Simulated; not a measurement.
# K2CoF5, PBE +U with spin-orbit coupling: a self-consistent calculation at fixed positions

Program: an electronic-structure code (development build), plane waves with its own PAW datasets. The cell is a known structure type with other elements put in, then strained and with its atoms displaced. It was generated, and needn't be a real material.

## Input

Lengths are in Å, energies in eV and positions fractional. Keys for the starting density, mixing and convergence are left out.

```yaml
crystal:
  lattice:
    - [5.633505, -0.050187, 0.107233]
    - [-0.050187, 5.80155, 0.006779]
    - [0.066497, 0.004204, 3.682057]
  atoms:
    - { symbol: K, position: [0.99257, 0.499029, 0.514089] }
    - { symbol: K, position: [0.501611, 0.009442, 0.488278] }
    - { symbol: Co, position: [0.000642, 0.010172, 0.981184], spin: 3, spin_axis: [0.01806, 0.00114, 0.99984] }
    - { symbol: F, position: [0.999621, 0.982405, 0.487406] }
    - { symbol: F, position: [0.220167, 0.209373, 0.989664] }
    - { symbol: F, position: [0.779271, 0.220612, 0.01827] }
    - { symbol: F, position: [0.785142, 0.775997, 0.009671] }
    - { symbol: F, position: [0.217315, 0.784108, 0.002412] }
kpoints:
  mp_grid: { grid: [3, 3, 5], shift: [0.5, 0.5, 0.5] }
magnetization:
  noncollinear: true
  spin_orbit: true
scf:
  occupations: { method: fermi_dirac }
hamiltonian:
  pseudopotentials: { kind: paw_fr }
  xc: pbe
  hubbard:
    projectors: all-electron-ortho-atomic
    sites: [{ species: Co, l: d, u: 5.91, j: 0.6 }]
basis:
  ecutwfc: 420
```

## Result

- Free energy: -12246.0590 eV per cell, -1530.7574 eV per atom (its zero depends on the PAW datasets)
- Energy extrapolated to zero smearing: -12246.0590 eV per cell
- Valence electrons: 70
- k-points at the start of the run: 45
- Spin: spinor wavefunctions
- Total spin moment of the cell: about (0.0, 0.0, 0.0) μB

Electrons near each atom are the smooth valence density's integral over a sphere (radii in Å: K 1.40, Co 1.39, F 0.96). The spheres may overlap, only waves up to 11 Å⁻¹ are summed, and the values aren't ionic charges. The spin moments are the program's own, under a smooth weight round each atom that overlaps its neighbours', so an atom can show some of a neighbour's spin and they needn't add up to the total.

| Atom | Electrons | Spin moment (x, y, z), μB |
|---|---|---|
| K 1 | 7.84 | 0.00, 0.00, 0.00 |
| K 2 | 7.85 | 0.00, 0.00, 0.00 |
| Co 3 | 19.04 | 0.01, -0.01, -0.01 |
| F 4 | 6.81 | 0.00, 0.00, 0.00 |
| F 5 | 6.82 | 0.00, 0.00, 0.00 |
| F 6 | 6.77 | 0.00, 0.00, 0.00 |
| F 7 | 6.74 | 0.00, 0.00, 0.00 |
| F 8 | 6.74 | 0.00, 0.00, 0.00 |

Eigenvalues of the Hubbard occupation matrices (spin and orbital together):

- Co 3 3d: 0.19 0.19 0.33 0.33 1.00 1.00 1.00 1.00 1.00 1.00

Long-wave Fourier components of the smooth valence density, as its integral over the cell times exp(-iG·r), in electrons:

| h k l | d, Å | Re | Im |
|---|---|---|---|
| 0 1 0 | 5.801 | 27.2 | -0.57 |
| 1 0 0 | 5.630 | 27.0 | 0.37 |
| 1 -1 0 | 4.076 | 8.26 | -1.47 |
| 1 1 0 | 4.005 | 8.41 | -0.53 |
| 0 0 1 | 3.680 | 19.7 | 0.45 |
| 1 0 1 | 3.134 | 12.5 | 1.35 |
| 0 1 1 | 3.111 | 11.6 | -0.85 |
| 0 1 -1 | 3.104 | 11.1 | -1.03 |
| 1 0 -1 | 3.029 | 9.90 | -2.11 |
| 0 2 0 | 2.900 | 7.19 | -1.51 |
| 2 0 0 | 2.815 | 7.11 | 0.40 |
| 1 -1 1 | 2.766 | 16.7 | 2.36 |
| 1 1 1 | 2.749 | 17.1 | -1.57 |
| 1 -1 -1 | 2.698 | 16.3 | -0.79 |

This state isn't known to be the ground state.
